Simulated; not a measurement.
# Cs3NaS2O8, PBE: a self-consistent calculation at fixed positions

Program: an electronic-structure code (development build), plane waves with its own PAW datasets. The cell is a known structure type with other elements put in, at an estimated volume. It was generated, and needn't be a real material.

## Input

Lengths are in Å, energies in eV and positions fractional. Keys for the starting density, mixing and convergence are left out.

```yaml
crystal:
  lattice:
    - [2.980266, 5.161972, 0.0]
    - [-2.980266, 5.161972, 0.0]
    - [0.0, 0.0, 7.669853]
  atoms:
    - { symbol: Cs, position: [0.0, 0.0, 0.0] }
    - { symbol: Na, position: [0.0, 0.0, 0.5] }
    - { symbol: Cs, position: [0.66667, 0.66666, 0.6831] }
    - { symbol: Cs, position: [0.33333, 0.33334, 0.3169] }
    - { symbol: S, position: [0.66667, 0.66666, 0.2338] }
    - { symbol: S, position: [0.33333, 0.33334, 0.7662] }
    - { symbol: O, position: [0.66667, 0.66666, 0.0316] }
    - { symbol: O, position: [0.33333, 0.33334, 0.9684] }
    - { symbol: O, position: [0.8073, 0.3854, 0.3018] }
    - { symbol: O, position: [0.8073, 0.8073, 0.3018] }
    - { symbol: O, position: [0.3854, 0.8073, 0.3018] }
    - { symbol: O, position: [0.1927, 0.6146, 0.6982] }
    - { symbol: O, position: [0.6146, 0.1927, 0.6982] }
    - { symbol: O, position: [0.1927, 0.1927, 0.6982] }
kpoints:
  mp_grid: { grid: [4, 4, 3], shift: [0.0, 0.0, 0.0] }
magnetization:
  spin_polarized: false
scf:
  occupations: { method: fermi_dirac }
  lower_state_search: "off"
hamiltonian:
  pseudopotentials: { kind: paw }
  xc: pbe
basis:
  ecutwfc: 420
```

## Result

- Free energy: -24847.0042 eV per cell, -1774.7860 eV per atom (its zero depends on the PAW datasets)
- Energy extrapolated to zero smearing: -24847.0042 eV per cell
- Valence electrons: 96
- k-points at the start of the run: 9
- Spin: not polarised

Electrons near each atom are the smooth valence density's integral over a sphere (radii in Å: Cs 1.40, Na 1.40, S 1.32, O 0.95). The spheres may overlap, only waves up to 11 Å⁻¹ are summed, and the values aren't ionic charges.

| Atom | Electrons |
|---|---|
| Cs 1 | 6.72 |
| Na 2 | 8.22 |
| Cs 3 | 6.76 |
| Cs 4 | 6.76 |
| S 5 | 8.97 |
| S 6 | 8.97 |
| O 7 | 5.81 |
| O 8 | 5.81 |
| O 9 | 5.85 |
| O 10 | 5.85 |
| O 11 | 5.85 |
| O 12 | 5.85 |
| O 13 | 5.85 |
| O 14 | 5.85 |

Long-wave Fourier components of the smooth valence density, as its integral over the cell times exp(-iG·r), in electrons:

| h k l | d, Å | Re | Im |
|---|---|---|---|
| 0 0 1 | 7.670 | -5.68 | 0.00 |
| 0 1 0 | 5.162 | -2.45 | 0.00 |
| 1 0 0 | 5.162 | -2.45 | 0.00 |
| 1 1 0 | 5.162 | -2.45 | 0.00 |
| 0 1 1 | 4.282 | 6.36 | 0.00 |
| 0 1 -1 | 4.282 | -17.6 | 0.00 |
| 1 0 1 | 4.282 | 6.36 | 0.00 |
| 1 0 -1 | 4.282 | -17.6 | 0.00 |
| 1 1 1 | 4.282 | -17.6 | 0.00 |
| 1 1 -1 | 4.282 | 6.36 | 0.00 |
| 0 0 2 | 3.835 | -15.3 | 0.00 |
| 0 1 2 | 3.078 | 11.6 | 0.00 |
| 0 1 -2 | 3.078 | 9.04 | 0.00 |
| 1 0 2 | 3.078 | 11.6 | 0.00 |

This state isn't known to be the ground state.
